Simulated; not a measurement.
# Ba4Si4N8, PBE: a self-consistent calculation at fixed positions

Program: an electronic-structure code (development build), plane waves with its own PAW datasets. The cell matches entry 4311195 of the Crystallography Open Database, at 0.974 times its volume per atom.

## Input

Lengths are in Å, energies in eV and positions fractional. Keys for the starting density, mixing and convergence are left out.

```yaml
crystal:
  lattice:
    - [5.555741, 0.0, 0.0]
    - [2.77787, -5.630731, 0.0]
    - [0.0, 0.0, -7.518975]
  atoms:
    - { symbol: Ba, position: [0.33556, 0.32888, 0.93477] }
    - { symbol: Ba, position: [0.16444, 0.67112, 0.43477] }
    - { symbol: Ba, position: [0.66444, 0.67112, 0.06523] }
    - { symbol: Ba, position: [0.83556, 0.32888, 0.56523] }
    - { symbol: Si, position: [0.04941, 0.90118, 0.85955] }
    - { symbol: Si, position: [0.45059, 0.09882, 0.35955] }
    - { symbol: Si, position: [0.95059, 0.09882, 0.14045] }
    - { symbol: Si, position: [0.54941, 0.90118, 0.64045] }
    - { symbol: "N", position: [0.3981, 0.2038, 0.5808] }
    - { symbol: "N", position: [0.1019, 0.7962, 0.0808] }
    - { symbol: "N", position: [0.6019, 0.7962, 0.4192] }
    - { symbol: "N", position: [0.8981, 0.2038, 0.9192] }
    - { symbol: "N", position: [0.34777, 0.80446, 0.75] }
    - { symbol: "N", position: [0.15223, 0.19554, 0.25] }
    - { symbol: "N", position: [0.65223, 0.19554, 0.25] }
    - { symbol: "N", position: [0.84777, 0.80446, 0.75] }
kpoints:
  mp_grid: { grid: [4, 3, 3], shift: [0.0, 0.5, 0.0] }
magnetization:
  spin_polarized: false
scf:
  occupations: { method: cold, width: 0.0395 }
  lower_state_search: "off"
hamiltonian:
  pseudopotentials: { kind: paw }
  xc: pbe
basis:
  ecutwfc: 420
```

## Result

- Free energy: -29431.3703 eV per cell, -1839.4606 eV per atom (its zero depends on the PAW datasets)
- Energy extrapolated to zero smearing: -29431.3703 eV per cell
- Valence electrons: 96
- k-points at the start of the run: 14
- Spin: not polarised

Electrons near each atom are the smooth valence density's integral over a sphere (radii in Å: Ba 1.40, Si 1.40, N 1.02). The spheres may overlap, only waves up to 11 Å⁻¹ are summed, and the values aren't ionic charges.

| Atom | Electrons |
|---|---|
| Ba 1 | 7.44 |
| Ba 2 | 7.44 |
| Ba 3 | 7.44 |
| Ba 4 | 7.44 |
| Si 5 | 5.95 |
| Si 6 | 5.95 |
| Si 7 | 5.95 |
| Si 8 | 5.95 |
| N 9 | 5.13 |
| N 10 | 5.13 |
| N 11 | 5.13 |
| N 12 | 5.13 |
| N 13 | 5.17 |
| N 14 | 5.17 |
| N 15 | 5.17 |
| N 16 | 5.17 |

Long-wave Fourier components of the smooth valence density, as its integral over the cell times exp(-iG·r), in electrons:

| h k l | d, Å | Re | Im |
|---|---|---|---|
| 0 1 0 | 5.631 | 6.78 | 0.00 |
| 0 1 1 | 4.507 | -3.87 | 0.00 |
| 0 1 -1 | 4.507 | 3.87 | 0.00 |
| 1 0 1 | 4.153 | 6.50 | 0.00 |
| 1 0 -1 | 4.153 | 6.50 | 0.00 |
| 1 1 1 | 4.153 | 6.50 | 0.00 |
| 1 1 -1 | 4.153 | 6.50 | 0.00 |
| 0 0 2 | 3.760 | 4.23 | 0.00 |
| 0 1 2 | 3.127 | -8.23 | 0.00 |
| 0 1 -2 | 3.127 | -8.23 | 0.00 |
| 1 0 2 | 3.001 | 2.37 | 0.00 |
| 1 0 -2 | 3.001 | -2.37 | 0.00 |
| 1 1 2 | 3.001 | -2.37 | 0.00 |
| 1 1 -2 | 3.001 | 2.37 | 0.00 |

This state isn't known to be the ground state.
